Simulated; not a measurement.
# H2O2NiC2, PBE +U with spin-orbit coupling: a self-consistent calculation at fixed positions

Program: an electronic-structure code (development build), plane waves with its own PAW datasets. The cell is a known structure type with other elements put in, at an estimated volume. It was generated, and needn't be a real material.

## Input

Lengths are in Å, energies in eV and positions fractional. Keys for the starting density, mixing and convergence are left out.

```yaml
crystal:
  lattice:
    - [1.319438, 2.285332, 0.0]
    - [-1.319438, 2.285332, 0.0]
    - [0.0, 0.0, 28.004076]
  atoms:
    - { symbol: H, position: [0.66667, 0.66666, 0.38513] }
    - { symbol: O, position: [0.66667, 0.66666, 0.41812] }
    - { symbol: Ni, position: [0.0, 0.0, 0.45845], spin: 2, spin_axis: [-0.90062, 0.42141, -0.10628] }
    - { symbol: O, position: [0.33333, 0.33334, 0.49822] }
    - { symbol: H, position: [0.33333, 0.33334, 0.53131] }
    - { symbol: C, position: [0.0, 0.0, 0.61768] }
    - { symbol: C, position: [0.33333, 0.33334, 0.61769] }
kpoints:
  mp_grid: { grid: [8, 8, 1], shift: [0.0, 0.0, 0.0] }
magnetization:
  noncollinear: true
  spin_orbit: true
scf:
  occupations: { method: fermi_dirac }
hamiltonian:
  pseudopotentials: { kind: paw_fr }
  xc: pbe
  hubbard:
    sites: [{ species: Ni, l: d, u_eff: 6.47 }]
    projectors: all-electron-ortho-atomic
basis:
  ecutwfc: 420
```

## Result

- Free energy: -7503.8022 eV per cell, -1071.9717 eV per atom (its zero depends on the PAW datasets)
- Energy extrapolated to zero smearing: -7503.7883 eV per cell
- Valence electrons: 40
- k-points at the start of the run: 64
- Spin: spinor wavefunctions
- Total spin moment of the cell: about (-1.8, 0.8, -0.2) μB

Electrons near each atom are the smooth valence density's integral over a sphere (radii in Å: H 0.66, O 0.95, Ni 1.38, C 1.06). The spheres may overlap, only waves up to 11 Å⁻¹ are summed, and the values aren't ionic charges. The spin moments are the program's own, under a smooth weight round each atom that overlaps its neighbours', so an atom can show some of a neighbour's spin and they needn't add up to the total.

| Atom | Electrons | Spin moment (x, y, z), μB |
|---|---|---|
| H 1 | 1.18 | -0.09, 0.04, -0.01 |
| O 2 | 6.06 | -0.32, 0.14, -0.03 |
| Ni 3 | 19.14 | -1.50, 0.65, -0.14 |
| O 4 | 6.06 | -0.33, 0.14, -0.03 |
| H 5 | 1.17 | -0.09, 0.04, -0.01 |
| C 6 | 4.29 | 0.00, 0.00, 0.00 |
| C 7 | 4.29 | 0.00, 0.00, 0.00 |

Eigenvalues of the Hubbard occupation matrices (spin and orbital together):

- Ni 3 3d: 0.18 0.18 0.98 0.98 0.99 0.99 0.99 0.99 1.00 1.00

Long-wave Fourier components of the smooth valence density, as its integral over the cell times exp(-iG·r), in electrons:

| h k l | d, Å | Re | Im |
|---|---|---|---|
| 0 0 1 | 28.004 | -36.1 | -2.73 |
| 0 0 2 | 14.002 | 26.1 | 6.89 |
| 0 0 3 | 9.335 | -14.1 | -12.6 |
| 0 0 4 | 7.001 | 4.28 | 18.3 |
| 0 0 5 | 5.601 | 0.85 | -21.7 |
| 0 0 6 | 4.667 | -1.67 | 21.0 |
| 0 0 7 | 4.001 | 0.39 | -16.4 |
| 0 0 8 | 3.501 | 0.48 | 9.72 |
| 0 0 9 | 3.112 | 0.45 | -3.39 |
| 0 0 10 | 2.800 | -2.98 | -0.69 |
| 0 0 11 | 2.546 | 5.82 | 2.02 |
| 0 0 12 | 2.334 | -7.62 | -1.48 |
| 0 1 0 | 2.285 | 8.40 | -1.39 |
| 1 0 0 | 2.285 | 8.40 | -1.39 |

This state isn't known to be the ground state.
